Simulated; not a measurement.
# Fe2B2Se6S, r2SCAN: a self-consistent calculation at fixed positions

Program: an electronic-structure code (development build), plane waves with its own PAW datasets. The cell is a crystal's, with a point defect. It was generated, and needn't be a real material.

## Input

Lengths are in Å, energies in eV and positions fractional. Keys for the starting density, mixing and convergence are left out.

```yaml
crystal:
  lattice:
    - [6.363603, 0.093279, 0.083265]
    - [-3.101019, 5.302649, 0.020919]
    - [0.033071, -3.490784, 6.648827]
  atoms:
    - { symbol: Fe, position: [0.017588, 0.004449, 0.003552] }
    - { symbol: Fe, position: [0.46125, 0.928529, 0.453655] }
    - { symbol: B, position: [0.246377, 0.484364, 0.75022] }
    - { symbol: B, position: [0.714947, 0.474233, 0.23145] }
    - { symbol: Se, position: [0.5612, 0.558058, 0.791486] }
    - { symbol: Se, position: [0.203637, 0.809644, 0.778482] }
    - { symbol: Se, position: [0.985991, 0.229364, 0.780535] }
    - { symbol: Se, position: [0.44292, 0.498173, 0.255775] }
    - { symbol: Se, position: [0.731382, 0.173564, 0.22601] }
    - { symbol: Se, position: [0.001657, 0.791942, 0.208534] }
    - { symbol: S, position: [0.833919, 0.461495, 0.940705] }
kpoints:
  mp_grid: { grid: [4, 4, 3], shift: [0.5, 0.5, 0.5] }
magnetization:
  spin_polarized: false
scf:
  occupations: { method: fermi_dirac }
  lower_state_search: "off"
hamiltonian:
  pseudopotentials: { kind: paw }
  xc: r2scan
basis:
  ecutwfc: 500
```

## Result

- Free energy: -43050.6421 eV per cell, -3913.6947 eV per atom (its zero depends on the PAW datasets)
- Energy extrapolated to zero smearing: -43050.5556 eV per cell
- Valence electrons: 140
- k-points at the start of the run: 24
- Spin: not polarised

Electrons near each atom are the smooth valence density's integral over a sphere (radii in Å: Fe 1.40, B 1.15, Se 1.40, S 1.32). The spheres may overlap, only waves up to 11 Å⁻¹ are summed, and the values aren't ionic charges.

| Atom | Electrons |
|---|---|
| Fe 1 | 15.55 |
| Fe 2 | 14.98 |
| B 3 | 3.50 |
| B 4 | 3.33 |
| Se 5 | 15.29 |
| Se 6 | 15.14 |
| Se 7 | 15.65 |
| Se 8 | 15.37 |
| Se 9 | 15.19 |
| Se 10 | 15.59 |
| S 11 | 5.94 |

Long-wave Fourier components of the smooth valence density, as its integral over the cell times exp(-iG·r), in electrons:

| h k l | d, Å | Re | Im |
|---|---|---|---|
| 0 0 1 | 6.688 | 20.2 | -3.05 |
| 1 0 0 | 5.385 | 6.14 | 0.77 |
| 1 -1 0 | 5.198 | 4.47 | -0.25 |
| 0 1 -1 | 5.138 | -0.20 | 2.55 |
| 1 0 -1 | 4.780 | 15.0 | -4.31 |
| 1 -1 1 | 4.774 | 13.9 | -6.45 |
| 0 1 0 | 4.763 | 7.98 | 8.91 |
| 1 0 1 | 3.782 | 44.5 | 15.6 |
| 1 -1 -1 | 3.655 | 31.1 | -9.75 |
| 0 1 -2 | 3.618 | 32.4 | 4.82 |
| 0 0 2 | 3.344 | -43.1 | 13.7 |
| 0 1 1 | 3.244 | -1.88 | -9.72 |
| 1 -1 2 | 3.236 | -11.0 | -5.56 |
| 1 0 -2 | 3.198 | -3.91 | 8.85 |

This state isn't known to be the ground state.
